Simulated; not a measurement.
# Mg4Ce3, BLYP: a self-consistent calculation at fixed positions

Program: an electronic-structure code (development build), plane waves with its own PAW datasets. The cell is a crystal's, with a point defect. It was generated, and needn't be a real material.

## Input

Lengths are in Å, energies in eV and positions fractional. Keys for the starting density, mixing and convergence are left out.

```yaml
crystal:
  lattice:
    - [8.089202, 3.967219, 0.189069]
    - [0.017654, 7.899131, 0.218558]
    - [0.039895, 0.109279, 3.905844]
  atoms:
    - { symbol: Mg, position: [0.005973, 0.994799, 0.959204] }
    - { symbol: Mg, position: [0.011747, 0.491714, 0.029469] }
    - { symbol: Mg, position: [0.503847, 0.24766, 0.00559] }
    - { symbol: Mg, position: [0.497323, 0.773895, 0.054656] }
    - { symbol: Ce, position: [0.229328, 0.117431, 0.52293] }
    - { symbol: Ce, position: [0.273072, 0.591118, 0.526546] }
    - { symbol: Ce, position: [0.767152, 0.355914, 0.492607] }
kpoints:
  mp_grid: { grid: [3, 3, 5], shift: [0.5, 0.0, 0.5] }
magnetization:
  spin_polarized: false
scf:
  occupations: { method: fermi_dirac }
  lower_state_search: "off"
hamiltonian:
  pseudopotentials: { kind: paw }
  xc: blyp
basis:
  ecutwfc: 420
```

## Result

- Free energy: -27489.8296 eV per cell, -3927.1185 eV per atom (its zero depends on the PAW datasets)
- Energy extrapolated to zero smearing: -27489.3442 eV per cell
- Valence electrons: 76
- k-points at the start of the run: 23
- Spin: not polarised

Electrons near each atom are the smooth valence density's integral over a sphere (radii in Å: Mg 1.40, Ce 1.40). The spheres may overlap, only waves up to 11 Å⁻¹ are summed, and the values aren't ionic charges.

| Atom | Electrons |
|---|---|
| Mg 1 | 8.91 |
| Mg 2 | 8.89 |
| Mg 3 | 8.88 |
| Mg 4 | 8.84 |
| Ce 5 | 9.34 |
| Ce 6 | 9.31 |
| Ce 7 | 9.31 |

Long-wave Fourier components of the smooth valence density, as its integral over the cell times exp(-iG·r), in electrons:

| h k l | d, Å | Re | Im |
|---|---|---|---|
| 1 0 0 | 8.079 | 0.94 | -11.2 |
| 1 1 0 | 7.100 | 6.80 | -7.34 |
| 0 1 0 | 7.080 | -5.56 | -9.38 |
| 2 1 0 | 4.456 | 4.62 | 2.80 |
| 1 -1 0 | 4.441 | -5.29 | -1.55 |
| 2 0 0 | 4.040 | 12.3 | -0.23 |
| 1 2 0 | 3.945 | 12.1 | -5.99 |
| 0 0 1 | 3.901 | 11.4 | -0.65 |
| 2 2 0 | 3.550 | -2.42 | 6.98 |
| 1 0 1 | 3.541 | 1.45 | 8.06 |
| 0 2 0 | 3.540 | 1.87 | -1.92 |
| 1 1 1 | 3.507 | -7.93 | 8.60 |
| 1 0 -1 | 3.486 | -2.42 | 1.33 |
| 0 1 1 | 3.478 | 6.99 | 7.37 |

This state isn't known to be the ground state.
